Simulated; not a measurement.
# Al2Ag2Te4, PBE: a self-consistent calculation at fixed positions

Program: an electronic-structure code (development build), plane waves with its own PAW datasets. The cell is strained, with displaced atoms. It was generated, and needn't be a real material.

## Input

Lengths are in Å, energies in eV and positions fractional. Keys for the starting density, mixing and convergence are left out.

```yaml
crystal:
  lattice:
    - [-0.009431, 6.36766, 0.004201]
    - [6.476933, -0.009431, -0.007051]
    - [3.240376, 3.175168, -6.079207]
  atoms:
    - { symbol: Al, position: [0.524637, 0.56563, 0.978823] }
    - { symbol: Al, position: [0.216367, 0.721662, 0.472662] }
    - { symbol: Ag, position: [0.969145, 0.020543, 0.011603] }
    - { symbol: Ag, position: [0.715342, 0.257793, 0.501223] }
    - { symbol: Te, position: [0.338216, 0.383049, 0.768503] }
    - { symbol: Te, position: [0.607215, 0.184992, 0.196764] }
    - { symbol: Te, position: [0.891648, 0.832425, 0.747337] }
    - { symbol: Te, position: [0.103256, 0.633303, 0.259669] }
kpoints:
  mp_grid: { grid: [3, 3, 3], shift: [0.0, 0.0, 0.5] }
magnetization:
  spin_polarized: false
scf:
  occupations: { method: fermi_dirac }
  lower_state_search: "off"
hamiltonian:
  pseudopotentials: { kind: paw }
  xc: pbe
basis:
  ecutwfc: 420
```

## Result

- Free energy: -44176.8250 eV per cell, -5522.1031 eV per atom (its zero depends on the PAW datasets)
- Energy extrapolated to zero smearing: -44176.8249 eV per cell
- Valence electrons: 108
- k-points at the start of the run: 14
- Spin: not polarised

Electrons near each atom are the smooth valence density's integral over a sphere (radii in Å: Al 1.40, Ag 1.40, Te 1.40). The spheres may overlap, only waves up to 11 Å⁻¹ are summed, and the values aren't ionic charges.

| Atom | Electrons |
|---|---|
| Al 1 | 2.17 |
| Al 2 | 2.16 |
| Ag 3 | 18.10 |
| Ag 4 | 17.97 |
| Te 5 | 14.14 |
| Te 6 | 14.19 |
| Te 7 | 14.29 |
| Te 8 | 14.30 |

Long-wave Fourier components of the smooth valence density, as the integral over the cell of the density times exp(-iG·r), in electrons:

| h k l | d, Å | Re | Im |
|---|---|---|---|
| 0 0 1 | 6.078 | 5.00 | -0.46 |
| 0 1 1 | 5.721 | 12.8 | 6.88 |
| 0 1 0 | 5.711 | 6.81 | -16.2 |
| 1 0 0 | 5.644 | 15.0 | 15.4 |
| 1 0 1 | 5.638 | 15.3 | -8.20 |
| 1 -1 0 | 4.547 | 0.04 | -8.09 |
| 1 1 1 | 4.534 | 0.47 | -5.82 |
| 1 -1 -1 | 3.645 | 33.1 | -32.3 |
| 1 -1 1 | 3.637 | 21.7 | 46.8 |
| 1 1 2 | 3.635 | 35.1 | -41.2 |
| 1 1 0 | 3.633 | 28.0 | 46.1 |
| 0 1 2 | 3.438 | 12.4 | -24.7 |
| 0 1 -1 | 3.432 | 18.0 | 7.56 |
| 1 0 -1 | 3.421 | 9.70 | -9.50 |

This state isn't known to be the ground state.
